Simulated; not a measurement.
# NaO2Ni, PBE +U: a self-consistent calculation at fixed positions

Program: an electronic-structure code (development build), plane waves with its own PAW datasets. The cell is a known structure type with other elements put in, then strained and with its atoms displaced. It was generated, and needn't be a real material.

## Input

Lengths are in Å, energies in eV and positions fractional. Keys for the starting density, mixing and convergence are left out.

```yaml
crystal:
  lattice:
    - [3.122984, 0.014231, -0.004235]
    - [-1.549167, 2.682584, 0.006134]
    - [-0.015293, -1.78538, 5.203869]
  atoms:
    - { symbol: Na, position: [0.014233, 0.001317, 0.001364] }
    - { symbol: O, position: [0.234143, 0.441102, 0.689682] }
    - { symbol: O, position: [0.811286, 0.576081, 0.305897] }
    - { symbol: Ni, position: [0.507227, 0.034605, 0.496852] }
kpoints:
  mp_grid: { grid: [7, 7, 4], shift: [0.5, 0.0, 0.5] }
magnetization:
  spin_polarized: true
  magnetic_field: -5.12
scf:
  occupations: { method: fermi_dirac }
hamiltonian:
  pseudopotentials: { kind: paw }
  xc: pbe
  hubbard:
    projectors: all-electron-ortho-atomic
    sites: [{ species: Ni, l: d, u_eff: 2.45 }]
basis:
  ecutwfc: 420
```

## Result

- Free energy: -8459.3017 eV per cell, -2114.8254 eV per atom (its zero depends on the PAW datasets)
- Energy extrapolated to zero smearing: -8459.2746 eV per cell
- Valence electrons: 39
- k-points at the start of the run: 98
- Spin: collinear
- Total spin moment of the cell: about -1.0 μB

Electrons near each atom are the smooth valence density's integral over a sphere (radii in Å: Na 1.40, O 0.95, Ni 1.38). The spheres may overlap, only waves up to 11 Å⁻¹ are summed, and the values aren't ionic charges. The spin moments are the program's own, from other spheres that don't overlap.

| Atom | Electrons | Spin moment, μB |
|---|---|---|
| Na 1 | 8.50 | 0.00 |
| O 2 | 5.58 | 0.03 |
| O 3 | 5.59 | 0.02 |
| Ni 4 | 17.86 | -1.00 |

Eigenvalues of the Hubbard occupation matrices (spin up; spin down):

- Ni 4 3d: 0.29 0.35 0.99 0.99 0.99; 0.74 0.93 0.99 0.99 0.99

Long-wave Fourier components of the smooth valence density, as its integral over the cell times exp(-iG·r), in electrons:

| h k l | d, Å | Re | Im |
|---|---|---|---|
| 0 0 1 | 5.207 | -12.1 | -0.44 |
| 1 0 0 | 2.671 | -4.41 | -0.26 |
| 1 -1 0 | 2.653 | -4.68 | -2.79 |
| 0 1 -1 | 2.649 | -6.44 | 2.99 |
| 0 0 2 | 2.603 | 12.7 | 0.22 |
| 1 0 -1 | 2.562 | 10.8 | -0.07 |
| 0 1 0 | 2.545 | 11.1 | -2.33 |
| 1 -1 1 | 2.540 | 10.6 | 2.39 |
| 1 0 1 | 2.226 | 22.7 | -1.58 |
| 1 -1 -1 | 2.219 | 22.7 | 0.70 |
| 0 1 -2 | 2.212 | 23.0 | -3.34 |
| 1 0 -2 | 2.049 | -2.42 | 0.03 |
| 0 1 1 | 2.041 | -0.69 | 1.83 |
| 1 -1 2 | 2.035 | -1.86 | -2.96 |

This state isn't known to be the ground state.
